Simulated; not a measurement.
# Cu2FeC6N6, r2SCAN: a self-consistent calculation at fixed positions

Program: an electronic-structure code (development build), plane waves with its own PAW datasets. The cell matches entry 1010358 of the Crystallography Open Database, at 1.014 times its volume per atom.

## Input

Lengths are in Å, energies in eV and positions fractional. Keys for the starting density, mixing and convergence are left out.

```yaml
crystal:
  lattice:
    - [0.0, 5.0126735, 5.0126735]
    - [5.0126735, 0.0, 5.0126735]
    - [5.0126735, 5.0126735, 0.0]
  atoms:
    - { symbol: Cu, position: [0.5, 0.5, 0.5] }
    - { symbol: Cu, position: [0.25, 0.25, 0.25] }
    - { symbol: Fe, position: [0.0, 0.0, 0.0] }
    - { symbol: C, position: [0.81, 0.19, 0.19] }
    - { symbol: C, position: [0.81, 0.19, 0.81] }
    - { symbol: C, position: [0.19, 0.81, 0.81] }
    - { symbol: C, position: [0.19, 0.81, 0.19] }
    - { symbol: C, position: [0.81, 0.81, 0.19] }
    - { symbol: C, position: [0.19, 0.19, 0.81] }
    - { symbol: "N", position: [0.69, 0.31, 0.31] }
    - { symbol: "N", position: [0.69, 0.31, 0.69] }
    - { symbol: "N", position: [0.31, 0.69, 0.69] }
    - { symbol: "N", position: [0.31, 0.69, 0.31] }
    - { symbol: "N", position: [0.69, 0.69, 0.31] }
    - { symbol: "N", position: [0.31, 0.31, 0.69] }
kpoints:
  mp_grid: { grid: [3, 3, 3], shift: [0.0, 0.0, 0.0] }
magnetization:
  spin_polarized: false
scf:
  occupations: { method: fermi_dirac }
  lower_state_search: "off"
hamiltonian:
  pseudopotentials: { kind: paw }
  xc: r2scan
basis:
  ecutwfc: 500
```

## Result

- Free energy: -21555.6297 eV per cell, -1437.0420 eV per atom (its zero depends on the PAW datasets)
- Energy extrapolated to zero smearing: -21555.4539 eV per cell
- Valence electrons: 108
- k-points at the start of the run: 4
- Spin: not polarised

Electrons near each atom are the smooth valence density's integral over a sphere (radii in Å: Cu 1.40, Fe 1.40, C 1.06, N 1.02). The spheres may overlap, only waves up to 11 Å⁻¹ are summed, and the values aren't ionic charges.

| Atom | Electrons |
|---|---|
| Cu 1 | 19.98 |
| Cu 2 | 17.63 |
| Fe 3 | 17.41 |
| C 4 | 4.46 |
| C 5 | 4.46 |
| C 6 | 4.46 |
| C 7 | 4.46 |
| C 8 | 4.46 |
| C 9 | 4.46 |
| N 10 | 5.30 |
| N 11 | 5.30 |
| N 12 | 5.30 |
| N 13 | 5.30 |
| N 14 | 5.30 |
| N 15 | 5.30 |

Long-wave Fourier components of the smooth valence density, as its integral over the cell times exp(-iG·r), in electrons:

| h k l | d, Å | Re | Im |
|---|---|---|---|
| 0 0 1 | 5.788 | -5.35 | -17.1 |
| 0 1 0 | 5.788 | -5.35 | -17.1 |
| 1 0 0 | 5.788 | -5.35 | -17.1 |
| 1 1 1 | 5.788 | -5.35 | 17.1 |
| 0 1 1 | 5.013 | 33.3 | 0.00 |
| 1 0 1 | 5.013 | 33.3 | 0.00 |
| 1 1 0 | 5.013 | 33.3 | 0.00 |
| 0 1 -1 | 3.545 | 37.4 | 0.00 |
| 1 0 -1 | 3.545 | 37.4 | 0.00 |
| 1 1 2 | 3.545 | 37.4 | 0.00 |
| 1 2 1 | 3.545 | 37.4 | 0.00 |
| 1 -1 0 | 3.545 | 37.4 | 0.00 |
| 2 1 1 | 3.545 | 37.4 | 0.00 |
| 0 1 2 | 3.023 | -2.44 | 14.6 |

This state isn't known to be the ground state.
